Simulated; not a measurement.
# Ag5Cd5, r2SCAN: a self-consistent calculation at fixed positions

Program: an electronic-structure code (development build), plane waves with its own PAW datasets. The cell is a slab in vacuum. It was generated, and needn't be a real material.

## Input

Lengths are in Å, energies in eV and positions fractional. Keys for the starting density, mixing and convergence are left out.

```yaml
crystal:
  lattice:
    - [3.450909, 0.0, 0.0]
    - [0.108408, -3.358616, 0.0]
    - [0.0, 0.0, 31.53320983]
  atoms:
    - { symbol: Ag, position: [0.036422, 0.032102, 0.31555144] }
    - { symbol: Ag, position: [0.069879, 0.961158, 0.42084352] }
    - { symbol: Ag, position: [0.937315, 0.976454, 0.51835197] }
    - { symbol: Ag, position: [0.942362, 0.078325, 0.6361682] }
    - { symbol: Ag, position: [0.919995, 0.951922, 0.73044292] }
    - { symbol: Cd, position: [0.593476, 0.415998, 0.26955708] }
    - { symbol: Cd, position: [0.515955, 0.468635, 0.36741] }
    - { symbol: Cd, position: [0.497291, 0.423326, 0.46838981] }
    - { symbol: Cd, position: [0.401028, 0.631453, 0.58516252] }
    - { symbol: Cd, position: [0.421591, 0.438102, 0.68921673] }
kpoints:
  mp_grid: { grid: [5, 5, 1], shift: [0.0, 0.0, 0.0] }
magnetization:
  spin_polarized: false
scf:
  occupations: { method: gaussian, width: 0.0169 }
  lower_state_search: "off"
hamiltonian:
  pseudopotentials: { kind: paw }
  xc: r2scan
efield:
  axis: 3
  dipole_correction: true
basis:
  ecutwfc: 500
```

## Result

- Free energy: -79358.7015 eV per cell, -7935.8702 eV per atom (its zero depends on the PAW datasets)
- Energy extrapolated to zero smearing: -79358.7011 eV per cell
- Valence electrons: 195
- k-points at the start of the run: 13
- Spin: not polarised

Electrons near each atom are the smooth valence density's integral over a sphere (radii in Å: Ag 1.40, Cd 1.40). The spheres may overlap, only waves up to 11 Å⁻¹ are summed, and the values aren't ionic charges.

| Atom | Electrons |
|---|---|
| Ag 1 | 18.21 |
| Ag 2 | 18.15 |
| Ag 3 | 18.05 |
| Ag 4 | 18.14 |
| Ag 5 | 18.06 |
| Cd 6 | 18.77 |
| Cd 7 | 18.78 |
| Cd 8 | 18.86 |
| Cd 9 | 18.72 |
| Cd 10 | 18.89 |

Long-wave Fourier components of the smooth valence density, as its integral over the cell times exp(-iG·r), in electrons:

| h k l | d, Å | Re | Im |
|---|---|---|---|
| 0 0 1 | 31.533 | -118 | -0.92 |
| 0 0 2 | 15.767 | -12.6 | 3.18 |
| 0 0 3 | 10.511 | 45.2 | -6.22 |
| 0 0 4 | 7.883 | 7.88 | 7.82 |
| 0 0 5 | 6.307 | -30.4 | -6.93 |
| 0 0 6 | 5.255 | -3.46 | 5.58 |
| 0 0 7 | 4.505 | 20.6 | -6.29 |
| 0 0 8 | 3.942 | 5.90 | 7.89 |
| 0 0 9 | 3.504 | -23.5 | -6.30 |
| 1 0 0 | 3.449 | -2.31 | 1.67 |
| 1 0 1 | 3.429 | 4.85 | 17.8 |
| 1 0 -1 | 3.429 | -1.63 | -7.25 |
| 1 0 2 | 3.369 | -0.84 | -12.3 |
| 1 0 -2 | 3.369 | 0.51 | -8.12 |

This state isn't known to be the ground state.
